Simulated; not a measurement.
# Mo2F2Co2, PBE: a self-consistent calculation at fixed positions

Program: an electronic-structure code (development build), plane waves with its own PAW datasets. The cell is a known structure type with other elements put in, at an estimated volume. It was generated, and needn't be a real material.

## Input

Lengths are in Å, energies in eV and positions fractional. Keys for the starting density, mixing and convergence are left out.

```yaml
crystal:
  lattice:
    - [4.427731, 0.0, 0.0]
    - [0.0, 4.266268, 0.0]
    - [0.0, 0.0, 7.467827]
  atoms:
    - { symbol: Mo, position: [0.0, 0.0, 0.5498] }
    - { symbol: Mo, position: [0.5, 0.5, 0.4502] }
    - { symbol: F, position: [0.0, 0.0, 0.0127] }
    - { symbol: F, position: [0.5, 0.5, 0.9873] }
    - { symbol: Co, position: [0.0, 0.5, 0.2725] }
    - { symbol: Co, position: [0.5, 0.0, 0.7275] }
kpoints:
  mp_grid: { grid: [4, 4, 3], shift: [0.5, 0.5, 0.0] }
magnetization:
  spin_polarized: false
scf:
  occupations: { method: gaussian, width: 0.26 }
  lower_state_search: "off"
hamiltonian:
  pseudopotentials: { kind: paw }
  xc: pbe
basis:
  ecutwfc: 420
```

## Result

- Free energy: -21769.3693 eV per cell, -3628.2282 eV per atom (its zero depends on the PAW datasets)
- Energy extrapolated to zero smearing: -21769.1594 eV per cell
- Valence electrons: 76
- k-points at the start of the run: 8
- Spin: not polarised

Electrons near each atom are the smooth valence density's integral over a sphere (radii in Å: Mo 1.40, F 0.96, Co 1.39). The spheres may overlap, only waves up to 11 Å⁻¹ are summed, and the values aren't ionic charges.

| Atom | Electrons |
|---|---|
| Mo 1 | 12.17 |
| Mo 2 | 12.17 |
| F 3 | 6.50 |
| F 4 | 6.50 |
| Co 5 | 16.01 |
| Co 6 | 16.01 |

Long-wave Fourier components of the smooth valence density, as its integral over the cell times exp(-iG·r), in electrons:

| h k l | d, Å | Re | Im |
|---|---|---|---|
| 0 0 1 | 7.468 | -14.5 | 0.00 |
| 1 0 1 | 3.809 | 0.00 | -22.7 |
| 1 0 -1 | 3.809 | 0.00 | 22.7 |
| 0 0 2 | 3.734 | 1.05 | 0.00 |
| 0 1 1 | 3.704 | 0.00 | 31.6 |
| 0 1 -1 | 3.704 | 0.00 | -31.6 |
| 1 1 0 | 3.072 | 1.29 | 0.00 |
| 1 -1 0 | 3.072 | 1.29 | 0.00 |
| 1 0 2 | 2.854 | 0.00 | -2.67 |
| 1 0 -2 | 2.854 | 0.00 | 2.67 |
| 1 1 1 | 2.841 | 0.57 | 0.00 |
| 1 1 -1 | 2.841 | 0.57 | 0.00 |
| 1 -1 1 | 2.841 | 0.57 | 0.00 |
| 1 -1 -1 | 2.841 | 0.57 | 0.00 |

This state isn't known to be the ground state.
